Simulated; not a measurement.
# Si2Pt2Th, a composed functional: a self-consistent calculation at fixed positions

Program: an electronic-structure code (development build), plane waves with its own PAW datasets. The cell is strained, with displaced atoms. It was generated, and needn't be a real material.

## Input

Lengths are in Å, energies in eV and positions fractional. Keys for the starting density, mixing and convergence are left out.

```yaml
crystal:
  lattice:
    - [0.056052, 4.325994, -0.074812]
    - [4.251802, 0.056052, 0.066785]
    - [2.077142, 2.277036, -4.868384]
  atoms:
    - { symbol: Si, position: [0.378307, 0.364061, 0.256026] }
    - { symbol: Si, position: [0.615826, 0.603689, 0.746762] }
    - { symbol: Pt, position: [0.735437, 0.255529, 0.500593] }
    - { symbol: Pt, position: [0.273181, 0.762109, 0.499998] }
    - { symbol: Th, position: [0.005, 0.021666, 0.00022] }
kpoints:
  mp_grid: { grid: [5, 5, 4], shift: [0.0, 0.0, 0.5] }
magnetization:
  spin_polarized: false
scf:
  occupations: { method: fermi_dirac, width: 0.042 }
  lower_state_search: "off"
hamiltonian:
  pseudopotentials: { kind: paw }
  xc: { exchange: { pbe: 0.36, b88: 0.64 }, correlation: pbesol }
basis:
  ecutwfc: 420
```

## Result

- Free energy: -39696.9515 eV per cell, -7939.3903 eV per atom (its zero depends on the PAW datasets)
- Energy extrapolated to zero smearing: -39696.9435 eV per cell
- Valence electrons: 56
- k-points at the start of the run: 50
- Spin: not polarised

Electrons near each atom are the smooth valence density's integral over a sphere (radii in Å: Si 1.40, Pt 1.40, Th 1.40). The spheres may overlap, only waves up to 11 Å⁻¹ are summed, and the values aren't ionic charges.

| Atom | Electrons |
|---|---|
| Si 1 | 3.84 |
| Si 2 | 3.88 |
| Pt 3 | 17.33 |
| Pt 4 | 17.31 |
| Th 5 | 8.54 |

Long-wave Fourier components of the smooth valence density, as its integral over the cell times exp(-iG·r), in electrons:

| h k l | d, Å | Re | Im |
|---|---|---|---|
| 0 0 1 | 4.860 | -22.0 | 0.05 |
| 1 0 1 | 4.003 | 6.61 | -0.32 |
| 0 1 0 | 3.940 | 3.64 | -1.16 |
| 1 0 0 | 3.899 | -0.07 | -0.15 |
| 0 1 1 | 3.848 | 2.76 | -1.02 |
| 1 1 1 | 3.072 | -15.8 | 1.49 |
| 1 -1 0 | 2.990 | -15.8 | -0.42 |
| 1 0 2 | 2.638 | 1.69 | -0.03 |
| 0 1 -1 | 2.618 | 3.21 | -0.25 |
| 1 -1 1 | 2.602 | 21.3 | 0.80 |
| 1 1 2 | 2.599 | 21.0 | -2.10 |
| 1 1 0 | 2.594 | 21.2 | -1.97 |
| 1 0 -1 | 2.550 | 5.52 | -0.11 |
| 0 1 2 | 2.538 | 3.62 | -0.29 |

This state isn't known to be the ground state.
